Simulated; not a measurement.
# Tl8Se8O7Sc2Si2, r2SCAN: a self-consistent calculation at fixed positions

Program: an electronic-structure code (development build), plane waves with its own PAW datasets. The cell is a stack of two films. It was generated, and needn't be a real material.

## Input

Lengths are in Å, energies in eV and positions fractional. Keys for the starting density, mixing and convergence are left out.

```yaml
crystal:
  lattice:
    - [5.874057, 0.013799, 0.029995]
    - [-1.875311, 6.229189, 0.054772]
    - [0.078204, 0.158812, 15.406749]
  atoms:
    - { symbol: Tl, position: [0.158002, 0.899435, 0.283307] }
    - { symbol: Tl, position: [0.585716, 0.462913, 0.657793] }
    - { symbol: Tl, position: [0.954985, 0.107651, 0.091698] }
    - { symbol: Tl, position: [0.37196, 0.681642, 0.469373] }
    - { symbol: Tl, position: [0.443265, 0.611564, 0.091713] }
    - { symbol: Tl, position: [0.868863, 0.157485, 0.474432] }
    - { symbol: Tl, position: [0.669235, 0.400421, 0.283376] }
    - { symbol: Tl, position: [0.085946, 0.968903, 0.659972] }
    - { symbol: Se, position: [0.408636, 0.992271, 0.071181] }
    - { symbol: Se, position: [0.849397, 0.570122, 0.445512] }
    - { symbol: Se, position: [0.262823, 0.428897, 0.256336] }
    - { symbol: Se, position: [0.705871, 0.001073, 0.62812] }
    - { symbol: Se, position: [0.694187, 0.012742, 0.306183] }
    - { symbol: Se, position: [0.119412, 0.561368, 0.68847] }
    - { symbol: Se, position: [0.829346, 0.590394, 0.120942] }
    - { symbol: Se, position: [0.262652, 0.159412, 0.497524] }
    - { symbol: O, position: [0.162726, 0.58905, 0.837331] }
    - { symbol: O, position: [0.694629, 0.134534, 0.825387] }
    - { symbol: O, position: [0.36523, 0.317266, 0.892109] }
    - { symbol: O, position: [0.840598, 0.755898, 0.898238] }
    - { symbol: O, position: [0.744488, 0.239894, 0.965527] }
    - { symbol: O, position: [0.182173, 0.992905, 0.793438] }
    - { symbol: O, position: [0.364258, 0.919392, 0.933568] }
    - { symbol: Sc, position: [0.09174, 0.269182, 0.800387] }
    - { symbol: Sc, position: [0.446346, 0.63023, 0.930531] }
    - { symbol: Si, position: [0.001, 0.744699, 0.821017] }
    - { symbol: Si, position: [0.54106, 0.156363, 0.906346] }
kpoints:
  mp_grid: { grid: [3, 3, 2], shift: [0.5, 0.5, 0.0] }
magnetization:
  spin_polarized: false
scf:
  occupations: { method: fermi_dirac }
  lower_state_search: "off"
hamiltonian:
  pseudopotentials: { kind: paw }
  xc: r2scan
basis:
  ecutwfc: 500
```

## Result

- Free energy: -145039.8042 eV per cell, -5371.8446 eV per atom (its zero depends on the PAW datasets)
- Energy extrapolated to zero smearing: -145039.6710 eV per cell
- Valence electrons: 304
- k-points at the start of the run: 10
- Spin: not polarised

Electrons near each atom are the smooth valence density's integral over a sphere (radii in Å: Tl 1.40, Se 1.40, O 0.95, Sc 1.40, Si 1.40). The spheres may overlap, only waves up to 11 Å⁻¹ are summed, and the values aren't ionic charges.

| Atom | Electrons |
|---|---|
| Tl 1 | 11.19 |
| Tl 2 | 11.19 |
| Tl 3 | 11.19 |
| Tl 4 | 11.20 |
| Tl 5 | 11.63 |
| Tl 6 | 11.43 |
| Tl 7 | 11.35 |
| Tl 8 | 11.54 |
| Se 9 | 14.95 |
| Se 10 | 14.97 |
| Se 11 | 15.04 |
| Se 12 | 15.15 |
| Se 13 | 14.99 |
| Se 14 | 15.17 |
| Se 15 | 15.11 |
| Se 16 | 15.14 |
| O 17 | 5.95 |
| O 18 | 5.84 |
| O 19 | 5.87 |
| O 20 | 5.84 |
| O 21 | 5.88 |
| O 22 | 5.85 |
| O 23 | 5.83 |
| Sc 24 | 9.82 |
| Sc 25 | 9.78 |
| Si 26 | 6.55 |
| Si 27 | 8.07 |

Long-wave Fourier components of the smooth valence density, as its integral over the cell times exp(-iG·r), in electrons:

| h k l | d, Å | Re | Im |
|---|---|---|---|
| 0 0 1 | 15.404 | -4.57 | -2.24 |
| 0 0 2 | 7.702 | -1.68 | -6.46 |
| 0 1 0 | 6.233 | 2.81 | -4.43 |
| 0 1 1 | 5.819 | -0.93 | 16.9 |
| 0 1 -1 | 5.737 | -4.53 | 3.87 |
| 1 0 0 | 5.628 | 1.26 | -4.56 |
| 1 0 1 | 5.313 | -4.31 | 6.84 |
| 1 0 -1 | 5.260 | -35.9 | -22.7 |
| 0 0 3 | 5.135 | 0.37 | -3.45 |
| 1 -1 0 | 4.939 | -4.07 | 7.34 |
| 0 1 2 | 4.894 | 22.3 | 0.14 |
| 0 1 -2 | 4.797 | 4.05 | 8.20 |
| 1 -1 -1 | 4.707 | 0.45 | 1.25 |
| 1 -1 1 | 4.700 | -12.0 | -3.12 |

This state isn't known to be the ground state.
